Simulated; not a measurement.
# TiInAu2, r2SCAN: a self-consistent calculation at fixed positions

Program: an electronic-structure code (development build), plane waves with its own PAW datasets. The cell is strained, with displaced atoms. It was generated, and needn't be a real material.

## Input

Lengths are in Å, energies in eV and positions fractional. Keys for the starting density, mixing and convergence are left out.

```yaml
crystal:
  lattice:
    - [-0.03579, 3.128469, 3.276687]
    - [3.349158, -0.164142, 3.405038]
    - [3.251576, 3.159239, -0.06656]
  atoms:
    - { symbol: Ti, position: [0.47993, 0.584748, 0.46433] }
    - { symbol: In, position: [0.989501, 0.027454, 0.950091] }
    - { symbol: Au, position: [0.314097, 0.208323, 0.278409] }
    - { symbol: Au, position: [0.723074, 0.782155, 0.734555] }
kpoints:
  mp_grid: { grid: [5, 5, 5], shift: [0.5, 0.5, 0.0] }
magnetization:
  spin_polarized: true
  magnetic_field: -159.95
scf:
  occupations: { method: fermi_dirac }
hamiltonian:
  pseudopotentials: { kind: paw }
  xc: r2scan
basis:
  ecutwfc: 500
```

## Result

- Free energy: -34443.7771 eV per cell, -8610.9443 eV per atom (its zero depends on the PAW datasets)
- Energy extrapolated to zero smearing: -34443.7429 eV per cell
- Valence electrons: 63
- k-points at the start of the run: 63
- Spin: collinear
- Total spin moment of the cell: about -0.1 μB

Electrons near each atom are the smooth valence density's integral over a sphere (radii in Å: Ti 1.40, In 1.40, Au 1.40). The spheres may overlap, only waves up to 11 Å⁻¹ are summed, and the values aren't ionic charges. The spin moments are the program's own, from other spheres that don't overlap.

| Atom | Electrons | Spin moment, μB |
|---|---|---|
| Ti 1 | 10.82 | -0.06 |
| In 2 | 11.68 | 0.00 |
| Au 3 | 18.12 | 0.00 |
| Au 4 | 18.06 | 0.00 |

Long-wave Fourier components of the smooth valence density, as its integral over the cell times exp(-iG·r), in electrons:

| h k l | d, Å | Re | Im |
|---|---|---|---|
| 0 1 0 | 3.966 | 8.17 | 3.11 |
| 0 0 1 | 3.813 | -3.54 | 1.04 |
| 1 0 0 | 3.768 | -7.19 | 0.43 |
| 1 1 1 | 3.709 | 5.64 | 2.68 |
| 1 1 0 | 3.369 | -10.1 | -1.82 |
| 0 1 1 | 3.316 | -9.81 | -0.98 |
| 1 0 1 | 3.220 | -7.83 | 9.22 |
| 0 1 -1 | 2.399 | 26.7 | -5.61 |
| 1 2 1 | 2.383 | 28.5 | -5.39 |
| 1 -1 0 | 2.357 | 25.7 | 2.63 |
| 1 0 -1 | 2.344 | 29.0 | -3.34 |
| 1 1 2 | 2.265 | 26.3 | 0.31 |
| 2 1 1 | 2.263 | 25.5 | -2.46 |
| 1 2 0 | 2.072 | -0.74 | 2.87 |

This state isn't known to be the ground state.
